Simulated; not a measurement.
# PdLi2Ru6, PBE: a self-consistent calculation at fixed positions

Program: an electronic-structure code (development build), plane waves with its own PAW datasets. The cell is disordered. It was generated, and needn't be a real material.

## Input

Lengths are in Å, energies in eV and positions fractional. Keys for the starting density, mixing and convergence are left out.

```yaml
crystal:
  lattice:
    - [4.596832, -0.210207, 1.000272]
    - [0.778298, 5.120109, -0.008406]
    - [-0.2511, 0.222008, 5.73985]
  atoms:
    - { symbol: Pd, position: [0.311039, 0.256576, 0.123082] }
    - { symbol: Li, position: [0.122022, 0.845598, 0.139361] }
    - { symbol: Li, position: [0.801556, 0.218968, 0.164964] }
    - { symbol: Ru, position: [0.255114, 0.560406, 0.458144] }
    - { symbol: Ru, position: [0.686648, 0.735872, 0.596575] }
    - { symbol: Ru, position: [0.621129, 0.789344, 0.166001] }
    - { symbol: Ru, position: [0.841051, 0.247183, 0.578374] }
    - { symbol: Ru, position: [0.327058, 0.129997, 0.703304] }
    - { symbol: Ru, position: [0.005682, 0.530053, 0.87793] }
kpoints:
  mp_grid: { grid: [4, 4, 3], shift: [0.5, 0.5, 0.5] }
magnetization:
  spin_polarized: false
scf:
  occupations: { method: fermi_dirac }
  lower_state_search: "off"
hamiltonian:
  pseudopotentials: { kind: paw }
  xc: pbe
basis:
  ecutwfc: 420
```

## Result

- Free energy: -42647.4369 eV per cell, -4738.6041 eV per atom (its zero depends on the PAW datasets)
- Energy extrapolated to zero smearing: -42647.2528 eV per cell
- Valence electrons: 120
- k-points at the start of the run: 24
- Spin: not polarised

Electrons near each atom are the smooth valence density's integral over a sphere (radii in Å: Pd 1.40, Li 1.40, Ru 1.40). The spheres may overlap, only waves up to 11 Å⁻¹ are summed, and the values aren't ionic charges.

| Atom | Electrons |
|---|---|
| Pd 1 | 17.53 |
| Li 2 | 3.58 |
| Li 3 | 3.48 |
| Ru 4 | 15.29 |
| Ru 5 | 15.21 |
| Ru 6 | 15.12 |
| Ru 7 | 15.18 |
| Ru 8 | 15.21 |
| Ru 9 | 15.36 |

Long-wave Fourier components of the smooth valence density, as its integral over the cell times exp(-iG·r), in electrons:

| h k l | d, Å | Re | Im |
|---|---|---|---|
| 0 0 1 | 5.668 | -9.54 | 6.35 |
| 0 1 0 | 5.151 | -12.8 | -5.17 |
| 1 0 0 | 4.620 | -3.96 | -6.33 |
| 1 0 1 | 3.912 | -3.09 | 4.00 |
| 0 1 1 | 3.837 | 8.94 | -4.86 |
| 0 1 -1 | 3.788 | -3.72 | -2.05 |
| 1 1 0 | 3.621 | -34.8 | -1.74 |
| 1 0 -1 | 3.322 | 6.20 | -19.0 |
| 1 -1 0 | 3.282 | 5.65 | 11.1 |
| 1 1 1 | 3.264 | -11.2 | -3.27 |
| 1 -1 1 | 2.985 | 15.8 | -24.9 |
| 1 1 -1 | 2.876 | -23.7 | 8.38 |
| 0 0 2 | 2.834 | 3.30 | -29.8 |
| 1 -1 -1 | 2.715 | -6.83 | -1.93 |

This state isn't known to be the ground state.
